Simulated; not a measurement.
# Pr2Cs2Cd2Se6, r2SCAN +U: a self-consistent calculation at fixed positions

Program: an electronic-structure code (development build), plane waves with its own PAW datasets. The cell is strained, with displaced atoms. It was generated, and needn't be a real material.

## Input

Lengths are in Å, energies in eV and positions fractional. Keys for the starting density, mixing and convergence are left out.

```yaml
crystal:
  lattice:
    - [4.357879, -0.001748, 0.045388]
    - [2.1821, -7.511228, -0.047389]
    - [-0.118254, -0.10101, -11.442482]
  atoms:
    - { symbol: Pr, position: [0.005359, 0.997908, 0.999423] }
    - { symbol: Pr, position: [0.993021, 0.005437, 0.493042] }
    - { symbol: Cs, position: [0.761988, 0.520239, 0.750721] }
    - { symbol: Cs, position: [0.262969, 0.494316, 0.2497] }
    - { symbol: Cd, position: [0.474522, 0.077576, 0.747838] }
    - { symbol: Cd, position: [0.539425, 0.925815, 0.250315] }
    - { symbol: Se, position: [0.062843, 0.880366, 0.751275] }
    - { symbol: Se, position: [0.939919, 0.13223, 0.249255] }
    - { symbol: Se, position: [0.378909, 0.240921, 0.9451] }
    - { symbol: Se, position: [0.634021, 0.741884, 0.455654] }
    - { symbol: Se, position: [0.633089, 0.761233, 0.055085] }
    - { symbol: Se, position: [0.398975, 0.241376, 0.556675] }
kpoints:
  mp_grid: { grid: [4, 3, 2], shift: [0.0, 0.0, 0.0] }
magnetization:
  spin_polarized: false
scf:
  occupations: { method: fermi_dirac, width: 0.0198 }
hamiltonian:
  pseudopotentials: { kind: paw }
  xc: r2scan
  hubbard: { projectors: atomic, sites: [{ species: Pr, l: f, u_eff: 6.08 }] }
basis:
  ecutwfc: 500
```

## Result

- Free energy: -74688.2197 eV per cell, -6224.0183 eV per atom (its zero depends on the PAW datasets)
- Energy extrapolated to zero smearing: -74688.2197 eV per cell
- Valence electrons: 180
- k-points at the start of the run: 14
- Spin: not polarised

Electrons near each atom are the smooth valence density's integral over a sphere (radii in Å: Pr 1.40, Cs 1.40, Cd 1.40, Se 1.40). The spheres may overlap, only waves up to 11 Å⁻¹ are summed, and the values aren't ionic charges.

| Atom | Electrons |
|---|---|
| Pr 1 | 10.32 |
| Pr 2 | 10.29 |
| Cs 3 | 6.70 |
| Cs 4 | 6.70 |
| Cd 5 | 18.89 |
| Cd 6 | 18.80 |
| Se 7 | 15.18 |
| Se 8 | 15.17 |
| Se 9 | 15.16 |
| Se 10 | 15.07 |
| Se 11 | 15.17 |
| Se 12 | 15.18 |

Eigenvalues of the Hubbard occupation matrices (for one spin):

- Pr 1 4f: 0.01 0.01 0.01 0.02 0.02 0.03 1.00
- Pr 2 4f: 0.01 0.01 0.01 0.02 0.02 0.03 1.00

Long-wave Fourier components of the smooth valence density, as its integral over the cell times exp(-iG·r), in electrons:

| h k l | d, Å | Re | Im |
|---|---|---|---|
| 0 0 1 | 11.439 | -0.31 | 0.67 |
| 0 1 0 | 7.509 | 63.2 | -0.75 |
| 0 1 1 | 6.331 | 15.3 | 0.93 |
| 0 1 -1 | 6.226 | -12.0 | -0.51 |
| 0 0 2 | 5.720 | -11.7 | -1.14 |
| 0 1 2 | 4.590 | -18.4 | 1.13 |
| 0 1 -2 | 4.511 | -20.0 | 2.01 |
| 1 1 0 | 4.186 | -29.1 | 2.34 |
| 1 0 0 | 4.183 | -28.7 | 3.92 |
| 1 0 -1 | 3.961 | -16.7 | -0.61 |
| 1 1 -1 | 3.950 | 19.3 | 0.45 |
| 1 1 1 | 3.912 | -22.3 | -0.63 |
| 1 0 1 | 3.898 | 19.6 | -3.38 |
| 0 0 3 | 3.813 | -1.45 | 0.77 |

This state isn't known to be the ground state.
